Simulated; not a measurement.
# SeAs2O6, PBE: a self-consistent calculation at fixed positions

Program: an electronic-structure code (development build), plane waves with its own PAW datasets. The cell is a crystal's, with a point defect. It was generated, and needn't be a real material.

## Input

Lengths are in Å, energies in eV and positions fractional. Keys for the starting density, mixing and convergence are left out.

```yaml
crystal:
  lattice:
    - [4.626451, -0.088894, 0.040843]
    - [-2.39021, 4.130476, -0.000573]
    - [0.04198, 0.023557, 4.708742]
  atoms:
    - { symbol: Se, position: [0.001066, 0.001596, 0.991461] }
    - { symbol: As, position: [0.32797, 0.672679, 0.505685] }
    - { symbol: As, position: [0.681499, 0.336597, 0.502238] }
    - { symbol: O, position: [0.392337, 0.991003, 0.296602] }
    - { symbol: O, position: [0.006106, 0.382939, 0.295005] }
    - { symbol: O, position: [0.594096, 0.619077, 0.305308] }
    - { symbol: O, position: [0.01871, 0.642088, 0.695996] }
    - { symbol: O, position: [0.635964, 0.007906, 0.707727] }
    - { symbol: O, position: [0.354846, 0.373701, 0.681276] }
kpoints:
  mp_grid: { grid: [5, 5, 4], shift: [0.5, 0.5, 0.5] }
magnetization:
  spin_polarized: true
scf:
  occupations: { method: methfessel_paxton, width: 0.1798 }
hamiltonian:
  pseudopotentials: { kind: paw }
  xc: pbe
total_charge: 1
basis:
  ecutwfc: 420
```

## Result

- Free energy: -18585.4923 eV per cell, -2065.0547 eV per atom (its zero depends on the PAW datasets)
- Energy extrapolated to zero smearing: -18585.4934 eV per cell
- Valence electrons: 81
- k-points at the start of the run: 50
- Spin: collinear
- Total spin moment of the cell: about 1.0 μB

Electrons near each atom are the smooth valence density's integral over a sphere (radii in Å: Se 1.40, As 1.40, O 0.95). The spheres may overlap, only waves up to 11 Å⁻¹ are summed, and the values aren't ionic charges. The spin moments are the program's own, from other spheres that don't overlap.

| Atom | Electrons | Spin moment, μB |
|---|---|---|
| Se 1 | 14.37 | 0.42 |
| As 2 | 18.58 | 0.01 |
| As 3 | 17.15 | 0.01 |
| O 4 | 5.89 | 0.02 |
| O 5 | 5.94 | 0.04 |
| O 6 | 5.90 | 0.02 |
| O 7 | 6.01 | 0.04 |
| O 8 | 5.86 | 0.03 |
| O 9 | 5.89 | 0.02 |

Long-wave Fourier components of the smooth valence density, as its integral over the cell times exp(-iG·r), in electrons:

| h k l | d, Å | Re | Im |
|---|---|---|---|
| 0 0 1 | 4.708 | -21.4 | 0.98 |
| 1 -1 0 | 4.091 | -5.41 | 2.19 |
| 0 1 0 | 4.084 | -3.04 | 0.63 |
| 1 0 0 | 3.959 | -2.33 | -1.13 |
| 1 -1 1 | 3.105 | 22.8 | 0.37 |
| 0 1 1 | 3.101 | 22.3 | 0.72 |
| 1 -1 -1 | 3.072 | 22.0 | -1.11 |
| 0 1 -1 | 3.069 | 22.5 | -1.57 |
| 1 0 1 | 3.061 | 21.1 | 2.23 |
| 1 0 -1 | 3.000 | 20.5 | -1.31 |
| 1 -2 0 | 2.386 | 14.5 | 0.53 |
| 0 0 2 | 2.354 | 8.37 | -0.43 |
| 2 -1 0 | 2.312 | 15.1 | -1.84 |
| 1 1 0 | 2.308 | 15.7 | 0.14 |

This state isn't known to be the ground state.
